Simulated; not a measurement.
# CuCrS2, a composed functional: a self-consistent calculation at fixed positions

Program: an electronic-structure code (development build), plane waves with its own PAW datasets. The cell is strained, with displaced atoms. It was generated, and needn't be a real material.

## Input

Lengths are in Å, energies in eV and positions fractional. Keys for the starting density, mixing and convergence are left out.

```yaml
crystal:
  lattice:
    - [3.515066, -0.072057, 0.016005]
    - [-1.819936, 3.070302, -0.041268]
    - [0.070255, -2.091613, 6.261538]
  atoms:
    - { symbol: Cu, position: [0.156111, 0.275274, 0.457874], spin: 1.0 }
    - { symbol: Cr, position: [0.964721, 0.943818, 0.997186], spin: -3.0 }
    - { symbol: S, position: [0.361272, 0.590694, 0.796452] }
    - { symbol: S, position: [0.714022, 0.434232, 0.204618] }
kpoints:
  mp_grid: { grid: [4, 4, 2], shift: [0, 0, 0] }
magnetization:
  spin_polarized: true
scf:
  occupations: { method: fermi_dirac }
hamiltonian:
  pseudopotentials: { kind: paw }
  xc:
    exchange: pbe
    correlation: pbe
    exx: [{ coeff: 0.246, omega: 0.588 }, { coeff: 0.039 }]
basis:
  ecutwfc: 420
```

## Result

The hybrid ran on the mesh above. Its free energy and density were then corrected to a 6×6×3 mesh, by adding the change that a PBE run showed between the two meshes.

- Free energy: -11807.9888 eV per cell, -2951.9972 eV per atom (its zero depends on the PAW datasets)
- Valence electrons: 45
- k-points at the start of the run: 20
- Spin: collinear
- Total spin moment of the cell: about -3.0 μB

Electrons near each atom are the smooth valence density's integral over a sphere (radii in Å: Cu 1.40, Cr 1.40, S 1.32). The spheres may overlap, only waves up to 11 Å⁻¹ are summed, and the values aren't ionic charges. The spin moments are the program's own, from other spheres that don't overlap.

| Atom | Electrons | Spin moment, μB |
|---|---|---|
| Cu 1 | 18.53 | 0.00 |
| Cr 2 | 13.65 | -2.50 |
| S 3 | 5.71 | 0.05 |
| S 4 | 5.52 | 0.04 |

Long-wave Fourier components of the smooth valence density, as the integral over the cell of the density times exp(-iG·r), in electrons:

| h k l | d, Å | Re | Im |
|---|---|---|---|
| 0 0 1 | 6.238 | -1.76 | -4.37 |
| 0 0 2 | 3.119 | 17.7 | 7.85 |
| 1 -1 0 | 3.044 | 20.0 | 8.80 |
| 0 1 -1 | 3.003 | 15.9 | 16.3 |
| 1 -1 1 | 2.955 | -3.42 | -12.5 |
| 1 0 0 | 2.948 | 14.8 | -9.49 |
| 0 1 0 | 2.866 | 1.94 | -10.6 |
| 1 0 -1 | 2.848 | -0.34 | 16.5 |
| 0 1 -2 | 2.570 | 3.17 | -8.09 |
| 1 -1 -1 | 2.559 | -0.14 | -8.07 |
| 1 0 1 | 2.514 | 0.39 | 10.1 |
| 1 -1 2 | 2.407 | 9.98 | 12.0 |
| 1 0 -2 | 2.339 | 8.05 | -11.2 |
| 0 1 1 | 2.331 | 3.74 | 15.7 |

This state isn't known to be the ground state. The atoms' spin moments are those before the correction to the finer mesh. A hybrid can settle in a wrong state on a partly filled d or f shell, so these values are doubtful.
